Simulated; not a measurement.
# Li2GeSeO6, PBE: a self-consistent calculation at fixed positions

Program: an electronic-structure code (development build), plane waves with its own PAW datasets. The cell is a known structure type with other elements put in, at an estimated volume. It was generated, and needn't be a real material.

## Input

Lengths are in Å, energies in eV and positions fractional. Keys for the starting density, mixing and convergence are left out.

```yaml
crystal:
  lattice:
    - [2.438765, 4.224062, 0.0]
    - [-2.438765, 4.224062, 0.0]
    - [0.0, -2.816041, 4.665021]
  atoms:
    - { symbol: Li, position: [0.30167, 0.30167, 0.90501] }
    - { symbol: Li, position: [0.03233, 0.03233, 0.09699] }
    - { symbol: Ge, position: [0.50701, 0.50701, 0.52103] }
    - { symbol: Se, position: [0.82695, 0.82695, 0.48085] }
    - { symbol: O, position: [0.873, 0.617, 0.725] }
    - { symbol: O, position: [0.235, 0.873, 0.725] }
    - { symbol: O, position: [0.617, 0.235, 0.725] }
    - { symbol: O, position: [0.103, 0.455, 0.275] }
    - { symbol: O, position: [0.717, 0.103, 0.275] }
    - { symbol: O, position: [0.455, 0.717, 0.275] }
kpoints:
  mp_grid: { grid: [5, 5, 4], shift: [0.0, 0.0, 0.0] }
magnetization:
  spin_polarized: false
scf:
  occupations: { method: tetrahedron }
  lower_state_search: "off"
hamiltonian:
  pseudopotentials: { kind: paw }
  xc: pbe
basis:
  ecutwfc: 420
```

## Result

- Free energy: -13576.7826 eV per cell, -1357.6783 eV per atom (its zero depends on the PAW datasets)
- Valence electrons: 72
- k-points at the start of the run: 51
- Spin: not polarised

Electrons near each atom are the smooth valence density's integral over a sphere (radii in Å: Li 1.40, Ge 1.40, Se 1.40, O 0.95). The spheres may overlap, only waves up to 11 Å⁻¹ are summed, and the values aren't ionic charges.

| Atom | Electrons |
|---|---|
| Li 1 | 3.28 |
| Li 2 | 3.35 |
| Ge 3 | 14.99 |
| Se 4 | 16.61 |
| O 5 | 5.76 |
| O 6 | 5.76 |
| O 7 | 5.76 |
| O 8 | 5.75 |
| O 9 | 5.75 |
| O 10 | 5.75 |

Long-wave Fourier components of the smooth valence density, as its integral over the cell times exp(-iG·r), in electrons:

| h k l | d, Å | Re | Im |
|---|---|---|---|
| 0 0 1 | 4.665 | -25.5 | -0.04 |
| 0 1 0 | 4.044 | -5.35 | 11.3 |
| 1 1 -1 | 4.044 | -5.35 | -11.3 |
| 1 0 0 | 4.044 | -5.35 | 11.3 |
| 0 1 -1 | 3.616 | 5.66 | -11.5 |
| 1 0 -1 | 3.616 | 5.66 | -11.5 |
| 1 1 0 | 3.616 | 5.66 | 11.5 |
| 0 1 1 | 2.695 | 6.05 | -12.3 |
| 1 0 1 | 2.695 | 6.05 | -12.3 |
| 1 1 -2 | 2.695 | 6.05 | 12.3 |
| 1 2 -1 | 2.439 | 10.0 | 0.08 |
| 1 -1 0 | 2.439 | 10.0 | 0.08 |
| 2 1 -1 | 2.439 | 10.0 | -0.08 |
| 0 1 -2 | 2.333 | -2.20 | 4.96 |

This state isn't known to be the ground state.
